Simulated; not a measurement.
# S4Cs2Fe2, PBE +U with spin-orbit coupling: a self-consistent calculation at fixed positions

Program: an electronic-structure code (development build), plane waves with its own PAW datasets. The cell is strained, with displaced atoms. It was generated, and needn't be a real material.

## Input

Lengths are in Å, energies in eV and positions fractional. Keys for the starting density, mixing and convergence are left out.

```yaml
crystal:
  lattice:
    - [-0.018165, -0.051377, 5.451962]
    - [7.220202, 0.056783, -0.023896]
    - [3.666649, 6.11917, -2.794425]
  atoms:
    - { symbol: S, position: [0.995118, 0.243545, 0.008755] }
    - { symbol: S, position: [0.986489, 0.775299, 0.982981] }
    - { symbol: Cs, position: [0.308614, 0.66974, 0.675274] }
    - { symbol: Cs, position: [0.641615, 0.33076, 0.355923] }
    - { symbol: Fe, position: [0.227795, 0.995948, 0.985908], spin: 4, spin_axis: [0.47859, 0.7987, -0.36474] }
    - { symbol: Fe, position: [0.773027, 0.97734, 0.024705], spin: 4, spin_axis: [0.47859, 0.7987, -0.36474] }
    - { symbol: S, position: [0.649796, 0.836748, 0.30353] }
    - { symbol: S, position: [0.350888, 0.184432, 0.688227] }
kpoints:
  mp_grid: { grid: [4, 3, 3], shift: [0.5, 0.0, 0.5] }
magnetization:
  noncollinear: true
  spin_orbit: true
scf:
  occupations: { method: fermi_dirac }
hamiltonian:
  pseudopotentials: { kind: paw_fr }
  xc: pbe
  hubbard:
    projectors: all-electron-ortho-atomic
    sites: [{ species: Fe, l: d, u: 6.5, j: 0.74 }]
basis:
  ecutwfc: 420
```

## Result

- Free energy: -23919.8372 eV per cell, -2989.9797 eV per atom (its zero depends on the PAW datasets)
- Energy extrapolated to zero smearing: -23919.8361 eV per cell
- Valence electrons: 74
- k-points at the start of the run: 36
- Spin: spinor wavefunctions
- Total spin moment of the cell: about (0.0, 0.0, 0.0) μB

Electrons near each atom are the smooth valence density's integral over a sphere (radii in Å: S 1.32, Cs 1.40, Fe 1.40). The spheres may overlap, only waves up to 11 Å⁻¹ are summed, and the values aren't ionic charges. The spin moments are the program's own, under a smooth weight round each atom that overlaps its neighbours', so an atom can show some of a neighbour's spin and they needn't add up to the total.

| Atom | Electrons | Spin moment (x, y, z), μB |
|---|---|---|
| S 1 | 5.35 | 0.00, 0.01, 0.01 |
| S 2 | 5.64 | 0.00, -0.02, -0.01 |
| Cs 3 | 6.69 | 0.00, 0.00, 0.00 |
| Cs 4 | 6.69 | 0.00, 0.00, 0.00 |
| Fe 5 | 15.72 | 0.22, -3.09, -1.40 |
| Fe 6 | 15.82 | -0.22, 3.05, 1.39 |
| S 7 | 5.38 | 0.00, 0.02, 0.01 |
| S 8 | 5.31 | 0.00, 0.01, 0.00 |

Eigenvalues of the Hubbard occupation matrices (spin and orbital together):

- Fe 5 3d: 0.08 0.11 0.32 0.35 0.48 0.98 0.98 0.99 0.99 1.00
- Fe 6 3d: 0.09 0.11 0.30 0.39 0.48 0.97 0.98 0.99 0.99 1.00

Long-wave Fourier components of the smooth valence density, as its integral over the cell times exp(-iG·r), in electrons:

| h k l | d, Å | Re | Im |
|---|---|---|---|
| 0 1 1 | 6.246 | 29.5 | 1.78 |
| 0 1 0 | 6.161 | 28.0 | 1.99 |
| 0 0 1 | 6.064 | 27.8 | -0.09 |
| 1 0 -1 | 5.007 | -0.48 | -0.88 |
| 1 0 0 | 4.938 | 1.90 | -0.37 |
| 1 -1 -1 | 4.364 | 4.04 | 2.25 |
| 1 1 0 | 4.337 | 4.66 | 2.29 |
| 0 2 1 | 3.610 | 32.2 | 2.46 |
| 1 -1 -2 | 3.584 | -3.74 | -1.56 |
| 0 1 2 | 3.551 | 25.2 | -1.05 |
| 1 1 -1 | 3.537 | -0.80 | -1.52 |
| 1 1 1 | 3.518 | 2.26 | -0.01 |
| 0 1 -1 | 3.504 | 26.1 | 4.11 |
| 1 -1 0 | 3.502 | 4.72 | -0.79 |

This state isn't known to be the ground state.
